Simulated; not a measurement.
# H6TaMg2, PBEsol: a self-consistent calculation at fixed positions

Program: an electronic-structure code (development build), plane waves with its own PAW datasets. The cell is a known structure type with other elements put in, at an estimated volume. It was generated, and needn't be a real material.

## Input

Lengths are in Å, energies in eV and positions fractional. Keys for the starting density, mixing and convergence are left out.

```yaml
crystal:
  lattice:
    - [0.0, 3.247819, 3.247819]
    - [3.247819, 0.0, 3.247819]
    - [3.247819, 3.247819, 0.0]
  atoms:
    - { symbol: H, position: [0.758, 0.242, 0.242] }
    - { symbol: H, position: [0.242, 0.758, 0.242] }
    - { symbol: H, position: [0.242, 0.758, 0.758] }
    - { symbol: H, position: [0.758, 0.242, 0.758] }
    - { symbol: H, position: [0.242, 0.242, 0.758] }
    - { symbol: H, position: [0.758, 0.758, 0.242] }
    - { symbol: Ta, position: [0.0, 0.0, 0.0] }
    - { symbol: Mg, position: [0.25, 0.25, 0.25] }
    - { symbol: Mg, position: [0.75, 0.75, 0.75] }
kpoints:
  mp_grid: { grid: [5, 5, 5], shift: [0.0, 0.0, 0.0] }
magnetization:
  spin_polarized: false
scf:
  occupations: { method: fermi_dirac }
  lower_state_search: "off"
hamiltonian:
  pseudopotentials: { kind: paw }
  xc: pbesol
basis:
  ecutwfc: 420
```

## Result

- Free energy: -13719.5721 eV per cell, -1524.3969 eV per atom (its zero depends on the PAW datasets)
- Energy extrapolated to zero smearing: -13719.5157 eV per cell
- Valence electrons: 39
- k-points at the start of the run: 10
- Spin: not polarised

Electrons near each atom are the smooth valence density's integral over a sphere (radii in Å: H 0.66, Ta 1.40, Mg 1.40). The spheres may overlap, only waves up to 11 Å⁻¹ are summed, and the values aren't ionic charges.

| Atom | Electrons |
|---|---|
| H 1 | 0.79 |
| H 2 | 0.79 |
| H 3 | 0.79 |
| H 4 | 0.79 |
| H 5 | 0.79 |
| H 6 | 0.79 |
| Ta 7 | 12.72 |
| Mg 8 | 9.15 |
| Mg 9 | 9.15 |

Long-wave Fourier components of the smooth valence density, as its integral over the cell times exp(-iG·r), in electrons:

| h k l | d, Å | Re | Im |
|---|---|---|---|
| 0 0 1 | 3.750 | 8.54 | 0.00 |
| 0 1 0 | 3.750 | 8.54 | 0.00 |
| 1 0 0 | 3.750 | 8.54 | 0.00 |
| 1 1 1 | 3.750 | 8.54 | 0.00 |
| 0 1 1 | 3.248 | -5.88 | 0.00 |
| 1 0 1 | 3.248 | -5.88 | 0.00 |
| 1 1 0 | 3.248 | -5.88 | 0.00 |
| 0 1 -1 | 2.297 | 15.8 | 0.00 |
| 1 0 -1 | 2.297 | 15.8 | 0.00 |
| 1 1 2 | 2.297 | 15.8 | 0.00 |
| 1 2 1 | 2.297 | 15.8 | 0.00 |
| 1 -1 0 | 2.297 | 15.8 | 0.00 |
| 2 1 1 | 2.297 | 15.8 | 0.00 |
| 0 1 2 | 1.958 | 3.29 | 0.00 |

This state isn't known to be the ground state.
